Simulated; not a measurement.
# Ho2Br2O4H4, a composed functional +U: a self-consistent calculation at fixed positions

Program: an electronic-structure code (development build), plane waves with its own PAW datasets. The cell is a known structure type with other elements put in, at an estimated volume. It was generated, and needn't be a real material.

## Input

Lengths are in Å, energies in eV and positions fractional. Keys for the starting density, mixing and convergence are left out.

```yaml
crystal:
  lattice:
    - [6.262145, 0.0, 0.0]
    - [0.0, 3.650818, 0.0]
    - [-1.955179, 0.0, 6.374812]
  atoms:
    - { symbol: Ho, position: [0.28667, 0.25, 0.11399] }
    - { symbol: Ho, position: [0.71333, 0.75, 0.88601] }
    - { symbol: Br, position: [0.233, 0.75, 0.4283] }
    - { symbol: Br, position: [0.767, 0.25, 0.5717] }
    - { symbol: O, position: [0.1046, 0.75, 0.9101] }
    - { symbol: O, position: [0.8954, 0.25, 0.0899] }
    - { symbol: H, position: [0.1276, 0.75, 0.7698] }
    - { symbol: H, position: [0.8724, 0.25, 0.2302] }
    - { symbol: O, position: [0.5498, 0.75, 0.163] }
    - { symbol: O, position: [0.4502, 0.25, 0.837] }
    - { symbol: H, position: [0.6611, 0.75, 0.303] }
    - { symbol: H, position: [0.3389, 0.25, 0.697] }
kpoints:
  mp_grid: { grid: [3, 5, 3], shift: [0.5, 0.0, 0.0] }
magnetization:
  spin_polarized: false
scf:
  occupations: { method: methfessel_paxton, width: 0.0218 }
hamiltonian:
  pseudopotentials: { kind: paw }
  xc: { exchange: { pbe: 0.15, b88: 0.85 }, correlation: lyp }
  hubbard:
    projectors: all-electron-ortho-atomic
    sites: [{ species: Ho, l: f, u: 5.31, j: 0.41 }]
basis:
  ecutwfc: 420
```

## Result

- Free energy: -30602.9980 eV per cell, -2550.2498 eV per atom (its zero depends on the PAW datasets)
- Energy extrapolated to zero smearing: -30602.9980 eV per cell
- Valence electrons: 84
- k-points at the start of the run: 23 (the crystal's symmetry wasn't imposed)
- Spin: not polarised

Electrons near each atom are the smooth valence density's integral over a sphere (radii in Å: Ho 1.40, Br 1.40, O 0.95, H 0.66). The spheres may overlap, only waves up to 11 Å⁻¹ are summed, and the values aren't ionic charges.

| Atom | Electrons |
|---|---|
| Ho 1 | 18.80 |
| Ho 2 | 18.80 |
| Br 3 | 6.20 |
| Br 4 | 6.20 |
| O 5 | 5.87 |
| O 6 | 5.87 |
| H 7 | 1.01 |
| H 8 | 1.01 |
| O 9 | 5.87 |
| O 10 | 5.87 |
| H 11 | 1.01 |
| H 12 | 1.01 |

Eigenvalues of the Hubbard occupation matrices (for one spin):

- Ho 1 4f: 0.03 0.06 1.00 1.00 1.00 1.00 1.00
- Ho 2 4f: 0.03 0.06 1.00 1.00 1.00 1.00 1.00

Long-wave Fourier components of the smooth valence density, as its integral over the cell times exp(-iG·r), in electrons:

| h k l | d, Å | Re | Im |
|---|---|---|---|
| 0 0 1 | 6.375 | 32.6 | 0.00 |
| 1 0 0 | 5.987 | -8.63 | 0.00 |
| 1 0 -1 | 5.189 | 13.4 | 0.00 |
| 1 0 1 | 3.838 | -19.5 | 0.00 |
| 1 0 -2 | 3.234 | 21.1 | 0.00 |
| 0 0 2 | 3.187 | 5.71 | 0.00 |
| 0 1 1 | 3.168 | -12.5 | 0.01 |
| 0 1 -1 | 3.168 | 12.5 | -0.01 |
| 1 1 0 | 3.117 | -17.9 | 0.00 |
| 1 -1 0 | 3.117 | 17.9 | 0.00 |
| 2 0 -1 | 3.079 | -14.8 | 0.00 |
| 2 0 0 | 2.993 | -20.5 | 0.00 |
| 1 1 -1 | 2.986 | -13.0 | 0.01 |
| 1 -1 -1 | 2.986 | 13.0 | 0.01 |

This state isn't known to be the ground state.
